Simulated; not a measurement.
# Tl4Cl4Se4, a composed functional: a self-consistent calculation at fixed positions

Program: an electronic-structure code (development build), plane waves with its own PAW datasets. The cell is a known structure type with other elements put in, at an estimated volume. It was generated, and needn't be a real material.

## Input

Lengths are in Å, energies in eV and positions fractional. Keys for the starting density, mixing and convergence are left out.

```yaml
crystal:
  lattice:
    - [7.909391, 0.0, 0.0]
    - [0.0, 10.138401, 0.0]
    - [0.0, 0.0, 4.108775]
  atoms:
    - { symbol: Tl, position: [0.14, 0.138, 0.25] }
    - { symbol: Tl, position: [0.86, 0.862, 0.75] }
    - { symbol: Tl, position: [0.64, 0.362, 0.25] }
    - { symbol: Tl, position: [0.36, 0.638, 0.75] }
    - { symbol: Cl, position: [0.5, 0.79, 0.25] }
    - { symbol: Cl, position: [0.5, 0.21, 0.75] }
    - { symbol: Cl, position: [0.0, 0.71, 0.25] }
    - { symbol: Cl, position: [0.0, 0.29, 0.75] }
    - { symbol: Se, position: [0.77, 0.04, 0.25] }
    - { symbol: Se, position: [0.23, 0.96, 0.75] }
    - { symbol: Se, position: [0.27, 0.46, 0.25] }
    - { symbol: Se, position: [0.73, 0.54, 0.75] }
kpoints:
  mp_grid: { grid: [3, 2, 5], shift: [0.5, 0.0, 0.0] }
magnetization:
  spin_polarized: false
scf:
  occupations: { method: fermi_dirac }
  lower_state_search: "off"
hamiltonian:
  pseudopotentials: { kind: paw }
  xc:
    exchange: { pbe: { weight: 1.0, kappa: 1.252, mu: 0.1202 } }
    correlation: pbe
total_charge: -1
basis:
  ecutwfc: 420
```

## Result

- Free energy: -71005.9284 eV per cell, -5917.1607 eV per atom (its zero depends on the PAW datasets)
- Energy extrapolated to zero smearing: -71005.8333 eV per cell
- Valence electrons: 145
- k-points at the start of the run: 12
- Spin: not polarised

Electrons near each atom are the smooth valence density's integral over a sphere (radii in Å: Tl 1.40, Cl 1.28, Se 1.40). The spheres may overlap, only waves up to 11 Å⁻¹ are summed, and the values aren't ionic charges.

| Atom | Electrons |
|---|---|
| Tl 1 | 11.15 |
| Tl 2 | 11.15 |
| Tl 3 | 11.15 |
| Tl 4 | 11.15 |
| Cl 5 | 6.14 |
| Cl 6 | 6.14 |
| Cl 7 | 6.14 |
| Cl 8 | 6.14 |
| Se 9 | 14.83 |
| Se 10 | 14.83 |
| Se 11 | 14.83 |
| Se 12 | 14.83 |

Long-wave Fourier components of the smooth valence density, as its integral over the cell times exp(-iG·r), in electrons:

| h k l | d, Å | Re | Im |
|---|---|---|---|
| 1 1 0 | 6.236 | 19.0 | 0.00 |
| 1 -1 0 | 6.236 | 19.0 | 0.00 |
| 0 2 0 | 5.069 | 22.5 | 0.00 |
| 1 2 0 | 4.268 | -2.96 | 0.00 |
| 1 -2 0 | 4.268 | 2.96 | 0.00 |
| 2 0 0 | 3.955 | -36.2 | 0.00 |
| 0 1 1 | 3.808 | -20.2 | 0.00 |
| 0 1 -1 | 3.808 | 20.2 | 0.00 |
| 2 1 0 | 3.684 | -21.8 | 0.00 |
| 2 -1 0 | 3.684 | 21.8 | 0.00 |
| 1 1 1 | 3.431 | 29.7 | 0.00 |
| 1 1 -1 | 3.431 | -29.7 | 0.00 |
| 1 -1 1 | 3.431 | 29.7 | 0.00 |
| 1 -1 -1 | 3.431 | -29.7 | 0.00 |

This state isn't known to be the ground state.
